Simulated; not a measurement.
# Mn2Sb2, PBE +U: a self-consistent calculation at fixed positions

Program: an electronic-structure code (development build), plane waves with its own PAW datasets. The cell is a known structure type with other elements put in, at an estimated volume. It was generated, and needn't be a real material.

## Input

Lengths are in Å, energies in eV and positions fractional. Keys for the starting density, mixing and convergence are left out.

```yaml
crystal:
  lattice:
    - [2.84910504, 2.84910504, 0.0]
    - [-2.84910504, 2.84910504, 0.0]
    - [0.0, 0.0, 5.69821008]
  atoms:
    - { symbol: Mn, position: [0.0, 0.0, 0.0], spin: -4.61 }
    - { symbol: Mn, position: [0.5, 0.5, 0.5], spin: -4.61 }
    - { symbol: Sb, position: [0.0, 0.0, 0.5] }
    - { symbol: Sb, position: [0.5, 0.5, 0.0] }
kpoints:
  mp_grid: { grid: [5, 5, 3], shift: [0.0, 0.0, 0.5] }
magnetization:
  spin_polarized: true
scf:
  occupations: { method: fermi_dirac }
  lower_state_search: "off"
hamiltonian:
  pseudopotentials: { kind: paw }
  xc: pbe
  hubbard:
    projectors: all-electron-ortho-atomic
    sites: [{ species: Mn, l: d, u_eff: 4.22 }]
basis:
  ecutwfc: 420
```

## Result

- Free energy: -20763.4252 eV per cell, -5190.8563 eV per atom (its zero depends on the PAW datasets)
- Valence electrons: 60
- Spin: collinear
- Total spin moment of the cell: about -8.3 μB

Electrons near each atom are the smooth valence density's integral over a sphere (radii in Å: Mn 1.40, Sb 1.40). The spheres may overlap, only waves up to 11 Å⁻¹ are summed, and the values aren't ionic charges. The spin moments are the program's own, from other spheres that don't overlap.

| Atom | Electrons | Spin moment, μB |
|---|---|---|
| Mn 1 | 13.94 | -4.38 |
| Mn 2 | 13.94 | -4.38 |
| Sb 3 | 13.19 | 0.24 |
| Sb 4 | 13.19 | 0.24 |

Long-wave Fourier components of the smooth valence density, as its integral over the cell times exp(-iG·r), in electrons:

| h k l | d, Å | Re | Im |
|---|---|---|---|
| 0 1 1 | 3.290 | 2.54 | 0.00 |
| 0 1 -1 | 3.290 | 2.54 | 0.00 |
| 1 0 1 | 3.290 | 2.54 | 0.00 |
| 1 0 -1 | 3.290 | 2.54 | 0.00 |
| 0 0 2 | 2.849 | 36.8 | 0.00 |
| 1 1 0 | 2.849 | 36.8 | 0.00 |
| 1 -1 0 | 2.849 | 36.8 | 0.00 |
| 0 2 0 | 2.015 | 26.9 | 0.00 |
| 1 1 2 | 2.015 | 26.9 | 0.00 |
| 1 1 -2 | 2.015 | 26.9 | 0.00 |
| 1 -1 2 | 2.015 | 26.9 | 0.00 |
| 1 -1 -2 | 2.015 | 26.9 | 0.00 |
| 2 0 0 | 2.015 | 26.9 | 0.00 |
| 0 1 3 | 1.718 | 3.21 | 0.00 |

This state isn't known to be the ground state.
